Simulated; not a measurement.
# Cu2S4, a composed functional: a self-consistent calculation at fixed positions

Program: an electronic-structure code (development build), plane waves with its own PAW datasets. The cell is a known structure type with other elements put in, then strained and with its atoms displaced. It was generated, and needn't be a real material.

## Input

Lengths are in Å, energies in eV and positions fractional. Keys for the starting density, mixing and convergence are left out.

```yaml
crystal:
  lattice:
    - [4.778393, -0.022001, 0.023855]
    - [-0.027127, 5.899189, -0.014997]
    - [0.01782, -0.009086, 3.553631]
  atoms:
    - { symbol: Cu, position: [0.039431, 0.994731, 0.010663], spin: 1.0 }
    - { symbol: Cu, position: [0.512895, 0.547058, 0.422575], spin: 1.0 }
    - { symbol: S, position: [0.212302, 0.39724, 0.976338] }
    - { symbol: S, position: [0.846918, 0.622537, 0.993848] }
    - { symbol: S, position: [0.668118, 0.120835, 0.575056] }
    - { symbol: S, position: [0.337074, 0.900826, 0.499161] }
kpoints:
  mp_grid: { grid: [4, 3, 5], shift: [0, 0, 0] }
magnetization:
  spin_polarized: true
scf:
  occupations: { method: fermi_dirac }
hamiltonian:
  pseudopotentials: { kind: paw }
  xc: { exchange: pbe, correlation: pbe, exx: { coeff: 0.349 } }
basis:
  ecutwfc: 420
```

## Result

- Free energy: -16859.5226 eV per cell, -2809.9204 eV per atom (its zero depends on the PAW datasets)
- Energy extrapolated to zero smearing: -16859.5218 eV per cell
- Valence electrons: 62
- k-points at the start of the run: 31
- Spin: collinear
- Total spin moment of the cell: about 2.0 μB

Electrons near each atom are the smooth valence density's integral over a sphere (radii in Å: Cu 1.40, S 1.32). The spheres may overlap, only waves up to 11 Å⁻¹ are summed, and the values aren't ionic charges. The spin moments are the program's own, from other spheres that don't overlap.

| Atom | Electrons | Spin moment, μB |
|---|---|---|
| Cu 1 | 18.52 | 0.56 |
| Cu 2 | 18.65 | 0.57 |
| S 3 | 5.34 | 0.16 |
| S 4 | 5.41 | 0.17 |
| S 5 | 5.41 | 0.13 |
| S 6 | 5.59 | 0.12 |

Long-wave Fourier components of the smooth valence density, as its integral over the cell times exp(-iG·r), in electrons:

| h k l | d, Å | Re | Im |
|---|---|---|---|
| 0 1 0 | 5.899 | 0.87 | 5.61 |
| 1 0 0 | 4.778 | -1.35 | -3.31 |
| 1 -1 0 | 3.730 | 26.0 | -1.61 |
| 1 1 0 | 3.696 | 25.1 | -7.65 |
| 0 0 1 | 3.554 | 2.06 | -6.23 |
| 0 1 -1 | 3.051 | 16.2 | -8.98 |
| 0 1 1 | 3.037 | 22.2 | 3.10 |
| 0 2 0 | 2.950 | 27.9 | -7.31 |
| 1 0 1 | 2.865 | 30.0 | 0.68 |
| 1 0 -1 | 2.838 | 30.5 | -9.93 |
| 1 -1 1 | 2.587 | 6.37 | -13.9 |
| 1 1 1 | 2.568 | -5.15 | -4.23 |
| 1 -1 -1 | 2.559 | 4.77 | 1.46 |
| 1 1 -1 | 2.556 | 1.89 | 9.38 |

This state isn't known to be the ground state.
